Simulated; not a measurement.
# BrYO4Ge2, a composed functional: a self-consistent calculation at fixed positions

Program: an electronic-structure code (development build), plane waves with its own PAW datasets. The cell is a known structure type with other elements put in, at an estimated volume. It was generated, and needn't be a real material.

## Input

Lengths are in Å, energies in eV and positions fractional. Keys for the starting density, mixing and convergence are left out.

```yaml
crystal:
  lattice:
    - [3.578965, 0.0, 0.0]
    - [0.0, 3.578965, 0.0]
    - [0.0, 0.0, 8.460717]
  atoms:
    - { symbol: Br, position: [0.0, 0.0, 0.5] }
    - { symbol: "Y", position: [0.0, 0.0, 0.0] }
    - { symbol: O, position: [0.5, 0.0, 0.85] }
    - { symbol: O, position: [0.0, 0.5, 0.85] }
    - { symbol: O, position: [0.5, 0.0, 0.15] }
    - { symbol: O, position: [0.0, 0.5, 0.15] }
    - { symbol: Ge, position: [0.5, 0.5, 0.728] }
    - { symbol: Ge, position: [0.5, 0.5, 0.272] }
kpoints:
  mp_grid: { grid: [5, 5, 2], shift: [0.5, 0.5, 0.0] }
magnetization:
  spin_polarized: false
scf:
  occupations: { method: fermi_dirac }
  lower_state_search: "off"
hamiltonian:
  pseudopotentials: { kind: paw }
  xc:
    exchange: { pbe: { weight: 1.0, kappa: 0.579, mu: 0.2033 } }
    correlation: { pbe: { weight: 1.0, beta: 0.085 } }
basis:
  ecutwfc: 420
```

## Result

- Free energy: -17414.3754 eV per cell, -2176.7969 eV per atom (its zero depends on the PAW datasets)
- Energy extrapolated to zero smearing: -17414.3370 eV per cell
- Valence electrons: 70
- k-points at the start of the run: 12
- Spin: not polarised

Electrons near each atom are the smooth valence density's integral over a sphere (radii in Å: Br 1.40, Y 1.40, O 0.95, Ge 1.40). The spheres may overlap, only waves up to 11 Å⁻¹ are summed, and the values aren't ionic charges.

| Atom | Electrons |
|---|---|
| Br 1 | 6.06 |
| Y 2 | 9.51 |
| O 3 | 5.73 |
| O 4 | 5.73 |
| O 5 | 5.73 |
| O 6 | 5.73 |
| Ge 7 | 12.88 |
| Ge 8 | 12.88 |

Long-wave Fourier components of the smooth valence density, as its integral over the cell times exp(-iG·r), in electrons:

| h k l | d, Å | Re | Im |
|---|---|---|---|
| 0 0 1 | 8.461 | 13.6 | 0.00 |
| 0 0 2 | 4.230 | -16.2 | 0.00 |
| 0 1 0 | 3.579 | -10.6 | 0.00 |
| 1 0 0 | 3.579 | -10.6 | 0.00 |
| 0 1 1 | 3.296 | 5.49 | 0.00 |
| 0 1 -1 | 3.296 | 5.49 | 0.00 |
| 1 0 1 | 3.296 | 5.49 | 0.00 |
| 1 0 -1 | 3.296 | 5.49 | 0.00 |
| 0 0 3 | 2.820 | -6.50 | 0.00 |
| 0 1 2 | 2.732 | 24.5 | 0.00 |
| 0 1 -2 | 2.732 | 24.5 | 0.00 |
| 1 0 2 | 2.732 | 24.5 | 0.00 |
| 1 0 -2 | 2.732 | 24.5 | 0.00 |
| 1 1 0 | 2.531 | 7.63 | 0.00 |

This state isn't known to be the ground state.
